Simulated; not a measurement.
# Ge4Mo2, PBE: a self-consistent calculation at fixed positions

Program: an electronic-structure code (development build), plane waves with its own PAW datasets. The cell is a known structure type with other elements put in, at an estimated volume. It was generated, and needn't be a real material.

## Input

Lengths are in Å, energies in eV and positions fractional. Keys for the starting density, mixing and convergence are left out.

```yaml
crystal:
  lattice:
    - [0.0, 4.53215674, 0.0]
    - [4.53215674, 0.0, 0.0]
    - [2.26607786, 2.26607786, -5.66669807]
  atoms:
    - { symbol: Ge, position: [0.4156, 0.1656, 0.6688] }
    - { symbol: Ge, position: [0.1656, 0.4156, 0.1688] }
    - { symbol: Ge, position: [0.5844, 0.8344, 0.3312] }
    - { symbol: Ge, position: [0.8344, 0.5844, 0.8312] }
    - { symbol: Mo, position: [0.625, 0.375, 0.25] }
    - { symbol: Mo, position: [0.375, 0.625, 0.75] }
kpoints:
  mp_grid: { grid: [4, 4, 3], shift: [0.5, 0.5, 0.0] }
magnetization:
  spin_polarized: false
scf:
  occupations: { method: fermi_dirac }
  lower_state_search: "off"
hamiltonian:
  pseudopotentials: { kind: paw }
  xc: pbe
basis:
  ecutwfc: 420
```

## Result

- Free energy: -27086.0297 eV per cell, -4514.3383 eV per atom (its zero depends on the PAW datasets)
- Energy extrapolated to zero smearing: -27085.9593 eV per cell
- Valence electrons: 84
- k-points at the start of the run: 16
- Spin: not polarised

Electrons near each atom are the smooth valence density's integral over a sphere (radii in Å: Ge 1.40, Mo 1.40). The spheres may overlap, only waves up to 11 Å⁻¹ are summed, and the values aren't ionic charges.

| Atom | Electrons |
|---|---|
| Ge 1 | 13.37 |
| Ge 2 | 13.37 |
| Ge 3 | 13.37 |
| Ge 4 | 13.37 |
| Mo 5 | 13.44 |
| Mo 6 | 13.44 |

Long-wave Fourier components of the smooth valence density, as its integral over the cell times exp(-iG·r), in electrons:

| h k l | d, Å | Re | Im |
|---|---|---|---|
| 0 1 0 | 4.208 | -22.6 | 0.00 |
| 0 1 1 | 4.208 | -22.6 | 0.00 |
| 1 0 0 | 4.208 | -22.6 | 0.00 |
| 1 0 1 | 4.208 | 22.6 | 0.00 |
| 0 1 2 | 2.902 | -7.74 | 0.00 |
| 1 0 2 | 2.902 | -7.74 | 0.00 |
| 0 1 -1 | 2.902 | -7.74 | 0.00 |
| 1 0 -1 | 2.902 | 7.74 | 0.00 |
| 0 0 2 | 2.833 | -34.0 | 0.00 |
| 1 1 0 | 2.789 | -17.9 | 0.00 |
| 1 1 2 | 2.789 | 17.9 | 0.00 |
| 1 -1 1 | 2.789 | 17.9 | 0.00 |
| 1 -1 -1 | 2.789 | -17.9 | 0.00 |
| 0 2 1 | 2.266 | 42.8 | 0.00 |

This state isn't known to be the ground state.
